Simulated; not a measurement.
# O6WBa2Ni, r2SCAN: a self-consistent calculation at fixed positions

Program: an electronic-structure code (development build), plane waves with its own PAW datasets. The cell is disordered. It was generated, and needn't be a real material.

## Input

Lengths are in Å, energies in eV and positions fractional. Keys for the starting density, mixing and convergence are left out.

```yaml
crystal:
  lattice:
    - [5.201431, 0.389255, 0.116883]
    - [-0.235028, 5.545281, 0.059158]
    - [-0.38625, 0.342721, 4.597488]
  atoms:
    - { symbol: O, position: [0.257958, 0.977079, 0.886557] }
    - { symbol: O, position: [0.960759, 0.686602, 0.722077] }
    - { symbol: O, position: [0.268963, 0.721935, 0.743708] }
    - { symbol: O, position: [0.535352, 0.852307, 0.826084] }
    - { symbol: O, position: [0.899452, 0.435982, 0.474183] }
    - { symbol: O, position: [0.793847, 0.16579, 0.52338] }
    - { symbol: W, position: [0.039386, 0.318899, 0.909156] }
    - { symbol: Ba, position: [0.903795, 0.838617, 0.204093] }
    - { symbol: Ba, position: [0.425136, 0.46346, 0.370265] }
    - { symbol: Ni, position: [0.567354, 0.195124, 0.903313] }
kpoints:
  mp_grid: { grid: [4, 3, 4], shift: [0.5, 0.5, 0.5] }
magnetization:
  spin_polarized: false
scf:
  occupations: { method: gaussian, width: 0.0473 }
  lower_state_search: "off"
hamiltonian:
  pseudopotentials: { kind: paw }
  xc: r2scan
basis:
  ecutwfc: 500
```

## Result

- Free energy: -31563.6402 eV per cell, -3156.3640 eV per atom (its zero depends on the PAW datasets)
- Energy extrapolated to zero smearing: -31563.6370 eV per cell
- Valence electrons: 88
- k-points at the start of the run: 24
- Spin: not polarised

Electrons near each atom are the smooth valence density's integral over a sphere (radii in Å: O 0.95, W 1.40, Ba 1.40, Ni 1.38). The spheres may overlap, only waves up to 11 Å⁻¹ are summed, and the values aren't ionic charges.

| Atom | Electrons |
|---|---|
| O 1 | 5.69 |
| O 2 | 5.69 |
| O 3 | 5.66 |
| O 4 | 5.65 |
| O 5 | 5.64 |
| O 6 | 5.60 |
| W 7 | 12.38 |
| Ba 8 | 7.64 |
| Ba 9 | 7.57 |
| Ni 10 | 17.91 |

Long-wave Fourier components of the smooth valence density, as its integral over the cell times exp(-iG·r), in electrons:

| h k l | d, Å | Re | Im |
|---|---|---|---|
| 0 1 0 | 5.525 | 1.01 | -12.6 |
| 1 0 0 | 5.206 | 0.32 | 5.14 |
| 0 0 1 | 4.601 | 14.3 | 22.9 |
| 1 1 0 | 3.862 | -0.05 | 9.54 |
| 1 -1 0 | 3.720 | -19.2 | -4.08 |
| 0 1 1 | 3.703 | 14.7 | -3.25 |
| 1 0 -1 | 3.552 | -12.5 | -0.68 |
| 0 1 -1 | 3.388 | 9.30 | -14.4 |
| 1 0 1 | 3.351 | -4.57 | -9.52 |
| 1 -1 -1 | 3.049 | -6.83 | 12.4 |
| 1 1 1 | 2.987 | -6.63 | -0.44 |
| 1 1 -1 | 2.930 | -8.39 | 6.79 |
| 0 2 0 | 2.763 | -16.1 | 0.72 |
| 1 -1 1 | 2.757 | -1.22 | -22.1 |

This state isn't known to be the ground state.
